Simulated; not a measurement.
# ZrZn, a composed functional: a self-consistent calculation at fixed positions

Program: an electronic-structure code (development build), plane waves with its own PAW datasets. The cell matches entry 1527718 of the Crystallography Open Database, at 1.012 times its volume per atom.

## Input

Lengths are in Å, energies in eV and positions fractional. Keys for the starting density, mixing and convergence are left out.

```yaml
crystal:
  lattice:
    - [0.0, 1.67482535, 1.67482535]
    - [1.67482535, 0.0, 1.67482535]
    - [1.67482535, 1.67482535, 0.0]
  atoms:
    - { symbol: Zr, position: [0.5, 0.5, 0.5] }
    - { symbol: Zn, position: [0.0, 0.0, 0.0] }
kpoints:
  mp_grid: { grid: [9, 9, 9], shift: [0.0, 0.0, 0.0] }
magnetization:
  spin_polarized: false
scf:
  occupations: { method: gaussian, width: 0.0277 }
  lower_state_search: "off"
hamiltonian:
  pseudopotentials: { kind: paw }
  xc: { exchange: { pbe: 0.12, rpw86: 0.88 }, correlation: lda }
basis:
  ecutwfc: 420
```

## Result

- Free energy: -7560.7709 eV per cell, -3780.3854 eV per atom (its zero depends on the PAW datasets)
- Energy extrapolated to zero smearing: -7560.7706 eV per cell
- Valence electrons: 24
- k-points at the start of the run: 35
- Spin: not polarised

Electrons near each atom are the smooth valence density's integral over a sphere (radii in Å: Zr 1.40, Zn 1.40). The spheres may overlap, only waves up to 11 Å⁻¹ are summed, and the values aren't ionic charges.

| Atom | Electrons |
|---|---|
| Zr 1 | 22.40 |
| Zn 2 | 26.07 |

Long-wave Fourier components of the smooth valence density, as the integral over the cell of the density times exp(-iG·r), in electrons:

| h k l | d, Å | Re | Im |
|---|---|---|---|
| 0 0 1 | 1.934 | 3.03 | 0.00 |
| 0 1 0 | 1.934 | 3.03 | 0.00 |
| 1 0 0 | 1.934 | 3.03 | 0.00 |
| 1 1 1 | 1.934 | 3.03 | 0.00 |
| 0 1 1 | 1.675 | 7.41 | 0.00 |
| 1 0 1 | 1.675 | 7.41 | 0.00 |
| 1 1 0 | 1.675 | 7.41 | 0.00 |
| 0 1 -1 | 1.184 | 3.75 | 0.00 |
| 1 0 -1 | 1.184 | 3.75 | 0.00 |
| 1 1 2 | 1.184 | 3.75 | 0.00 |
| 1 2 1 | 1.184 | 3.75 | 0.00 |
| 1 -1 0 | 1.184 | 3.75 | 0.00 |
| 2 1 1 | 1.184 | 3.75 | 0.00 |
| 0 1 2 | 1.010 | 2.96 | 0.00 |

This state isn't known to be the ground state.
